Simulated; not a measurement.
# Ba2CaOsSi6, a composed functional: a self-consistent calculation at fixed positions

Program: an electronic-structure code (development build), plane waves with its own PAW datasets. The cell is a known structure type with other elements put in, at an estimated volume. It was generated, and needn't be a real material.

## Input

Lengths are in Å, energies in eV and positions fractional. Keys for the starting density, mixing and convergence are left out.

```yaml
crystal:
  lattice:
    - [0.0, 4.6433, 4.6433]
    - [4.6433, 0.0, 4.6433]
    - [4.6433, 4.6433, 0.0]
  atoms:
    - { symbol: Ba, position: [0.25, 0.25, 0.25] }
    - { symbol: Ba, position: [0.75, 0.75, 0.75] }
    - { symbol: Ca, position: [0.5, 0.5, 0.5] }
    - { symbol: Os, position: [0.0, 0.0, 0.0] }
    - { symbol: Si, position: [0.767, 0.233, 0.233] }
    - { symbol: Si, position: [0.233, 0.767, 0.233] }
    - { symbol: Si, position: [0.233, 0.767, 0.767] }
    - { symbol: Si, position: [0.767, 0.233, 0.767] }
    - { symbol: Si, position: [0.233, 0.233, 0.767] }
    - { symbol: Si, position: [0.767, 0.767, 0.233] }
kpoints:
  mp_grid: { grid: [2, 2, 2], shift: [0, 0, 0] }
magnetization:
  spin_polarized: false
scf:
  occupations: { method: fermi_dirac }
hamiltonian:
  pseudopotentials: { kind: paw }
  xc: { preset: r2scan0, exx: 0.111 }
basis:
  ecutwfc: 500
```

## Result

The hybrid ran on the mesh above. Its free energy and density were then corrected to a 4×4×4 mesh, by adding the change that an r2SCAN run showed between the two meshes.

- Free energy: -28975.5194 eV per cell, -2897.5519 eV per atom (its zero depends on the PAW datasets)
- Valence electrons: 70
- k-points at the start of the run: 3
- Spin: not polarised

Electrons near each atom are the smooth valence density's integral over a sphere (radii in Å: Ba 1.40, Ca 1.40, Os 1.40, Si 1.40). The spheres may overlap, only waves up to 11 Å⁻¹ are summed, and the values aren't ionic charges.

| Atom | Electrons |
|---|---|
| Ba 1 | 7.48 |
| Ba 2 | 7.48 |
| Ca 3 | 9.32 |
| Os 4 | 16.32 |
| Si 5 | 3.60 |
| Si 6 | 3.60 |
| Si 7 | 3.60 |
| Si 8 | 3.60 |
| Si 9 | 3.60 |
| Si 10 | 3.60 |

Long-wave Fourier components of the smooth valence density, as its integral over the cell times exp(-iG·r), in electrons:

| h k l | d, Å | Re | Im |
|---|---|---|---|
| 0 0 1 | 5.362 | 6.72 | 0.00 |
| 0 1 0 | 5.362 | 6.72 | 0.00 |
| 1 0 0 | 5.362 | 6.72 | 0.00 |
| 1 1 1 | 5.362 | 6.72 | 0.00 |
| 0 1 1 | 4.643 | 12.9 | 0.00 |
| 1 0 1 | 4.643 | 12.9 | 0.00 |
| 1 1 0 | 4.643 | 12.9 | 0.00 |
| 1 2 1 | 3.283 | 21.6 | 0.00 |
| 2 1 1 | 3.283 | 21.6 | 0.00 |
| 0 1 -1 | 3.283 | 21.6 | 0.00 |
| 1 0 -1 | 3.283 | 21.6 | 0.00 |
| 1 1 2 | 3.283 | 21.6 | 0.00 |
| 1 -1 0 | 3.283 | 21.6 | 0.00 |
| 0 1 2 | 2.800 | 3.18 | 0.00 |

This state isn't known to be the ground state.
